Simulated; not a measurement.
# Cs4Ge2Te4, a composed functional: a self-consistent calculation at fixed positions

Program: an electronic-structure code (development build), plane waves with its own PAW datasets. The cell is a known structure type with other elements put in, at an estimated volume. It was generated, and needn't be a real material.

## Input

Lengths are in Å, energies in eV and positions fractional. Keys for the starting density, mixing and convergence are left out.

```yaml
crystal:
  lattice:
    - [0.0, 0.0, 6.580038]
    - [7.501307, -3.962253, 3.290019]
    - [7.501307, 3.962253, -3.290019]
  atoms:
    - { symbol: Cs, position: [0.3364, 0.0147, 0.6875] }
    - { symbol: Cs, position: [0.6636, 0.9853, 0.3125] }
    - { symbol: Cs, position: [0.1636, 0.6875, 0.0147] }
    - { symbol: Cs, position: [0.8364, 0.3125, 0.9853] }
    - { symbol: Ge, position: [0.25, 0.5, 0.5] }
    - { symbol: Ge, position: [0.75, 0.5, 0.5] }
    - { symbol: Te, position: [0.348, 0.7393, 0.4353] }
    - { symbol: Te, position: [0.652, 0.2607, 0.5647] }
    - { symbol: Te, position: [0.152, 0.4353, 0.7393] }
    - { symbol: Te, position: [0.848, 0.5647, 0.2607] }
kpoints:
  mp_grid: { grid: [4, 3, 3], shift: [0.5, 0.5, 0.5] }
magnetization:
  spin_polarized: false
scf:
  occupations: { method: fermi_dirac }
  lower_state_search: "off"
hamiltonian:
  pseudopotentials: { kind: paw }
  xc:
    exchange: { pbe: { weight: 1.0, kappa: 0.924, mu: 0.2372 } }
    correlation: { pbe: { weight: 1.0, beta: 0.0649 } }
basis:
  ecutwfc: 420
```

## Result

- Free energy: -59371.5676 eV per cell, -5937.1568 eV per atom (its zero depends on the PAW datasets)
- Energy extrapolated to zero smearing: -59371.4826 eV per cell
- Valence electrons: 128
- k-points at the start of the run: 12
- Spin: not polarised

Electrons near each atom are the smooth valence density's integral over a sphere (radii in Å: Cs 1.40, Ge 1.40, Te 1.40). The spheres may overlap, only waves up to 11 Å⁻¹ are summed, and the values aren't ionic charges.

| Atom | Electrons |
|---|---|
| Cs 1 | 6.71 |
| Cs 2 | 6.71 |
| Cs 3 | 6.71 |
| Cs 4 | 6.71 |
| Ge 5 | 13.56 |
| Ge 6 | 13.56 |
| Te 7 | 14.39 |
| Te 8 | 14.39 |
| Te 9 | 14.39 |
| Te 10 | 14.39 |

Long-wave Fourier components of the smooth valence density, as its integral over the cell times exp(-iG·r), in electrons:

| h k l | d, Å | Re | Im |
|---|---|---|---|
| 0 1 1 | 7.501 | 43.9 | 0.00 |
| 0 0 1 | 7.007 | -45.3 | 0.00 |
| 0 1 0 | 7.007 | -45.3 | 0.00 |
| 0 1 2 | 4.229 | -30.0 | 0.00 |
| 0 2 1 | 4.229 | -30.0 | 0.00 |
| 1 0 -2 | 4.196 | -18.8 | 0.00 |
| 1 1 1 | 4.196 | -18.8 | 0.00 |
| 1 2 0 | 4.196 | 18.8 | 0.00 |
| 1 -1 -1 | 4.196 | 18.8 | 0.00 |
| 0 1 -1 | 3.962 | -2.18 | 0.00 |
| 0 2 2 | 3.751 | -19.0 | 0.00 |
| 0 0 2 | 3.503 | 16.5 | 0.00 |
| 0 2 0 | 3.503 | 16.5 | 0.00 |
| 1 0 1 | 3.311 | 30.4 | 0.00 |

This state isn't known to be the ground state.
